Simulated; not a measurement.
# KAg2S4Ga, PBE: a self-consistent calculation at fixed positions

Program: an electronic-structure code (development build), plane waves with its own PAW datasets. The cell is a known structure type with other elements put in, at an estimated volume. It was generated, and needn't be a real material.

## Input

Lengths are in Å, energies in eV and positions fractional. Keys for the starting density, mixing and convergence are left out.

```yaml
crystal:
  lattice:
    - [-3.35092, 3.35092, 4.106166]
    - [3.35092, -3.35092, 4.106166]
    - [3.35092, 3.35092, -4.106166]
  atoms:
    - { symbol: K, position: [0.0, 0.0, 0.0] }
    - { symbol: Ag, position: [0.75, 0.25, 0.5] }
    - { symbol: Ag, position: [0.25, 0.75, 0.5] }
    - { symbol: S, position: [0.857, 0.459, 0.0] }
    - { symbol: S, position: [0.541, 0.541, 0.398] }
    - { symbol: S, position: [0.459, 0.857, 0.0] }
    - { symbol: S, position: [0.143, 0.143, 0.602] }
    - { symbol: Ga, position: [0.5, 0.5, 0.0] }
kpoints:
  mp_grid: { grid: [4, 4, 4], shift: [0.0, 0.0, 0.0] }
magnetization:
  spin_polarized: false
scf:
  occupations: { method: fermi_dirac }
  lower_state_search: "off"
hamiltonian:
  pseudopotentials: { kind: paw }
  xc: pbe
basis:
  ecutwfc: 420
```

## Result

- Free energy: -24113.7396 eV per cell, -3014.2175 eV per atom (its zero depends on the PAW datasets)
- Energy extrapolated to zero smearing: -24113.6710 eV per cell
- Valence electrons: 84
- k-points at the start of the run: 13
- Spin: not polarised

Electrons near each atom are the smooth valence density's integral over a sphere (radii in Å: K 1.40, Ag 1.40, S 1.32, Ga 1.40). The spheres may overlap, only waves up to 11 Å⁻¹ are summed, and the values aren't ionic charges.

| Atom | Electrons |
|---|---|
| K 1 | 7.85 |
| Ag 2 | 17.99 |
| Ag 3 | 17.99 |
| S 4 | 5.30 |
| S 5 | 5.30 |
| S 6 | 5.30 |
| S 7 | 5.30 |
| Ga 8 | 12.31 |

Long-wave Fourier components of the smooth valence density, as its integral over the cell times exp(-iG·r), in electrons:

| h k l | d, Å | Re | Im |
|---|---|---|---|
| 0 1 0 | 5.192 | -7.19 | 0.00 |
| 0 1 -1 | 5.192 | -7.19 | 0.00 |
| 1 0 0 | 5.192 | -7.19 | 0.00 |
| 1 0 -1 | 5.192 | -7.19 | 0.00 |
| 0 0 1 | 4.739 | -12.2 | 0.00 |
| 1 -1 0 | 4.739 | -12.2 | 0.00 |
| 1 1 -1 | 4.106 | -19.6 | 0.00 |
| 1 -1 1 | 3.351 | 32.1 | 0.00 |
| 1 -1 -1 | 3.351 | 32.1 | 0.00 |
| 0 2 -1 | 3.103 | 39.7 | 9.17 |
| 1 1 0 | 3.103 | 39.7 | -9.17 |
| 1 1 -2 | 3.103 | 39.7 | -9.17 |
| 2 0 -1 | 3.103 | 39.7 | 9.17 |
| 0 1 -2 | 2.816 | -2.74 | 4.47 |

This state isn't known to be the ground state.
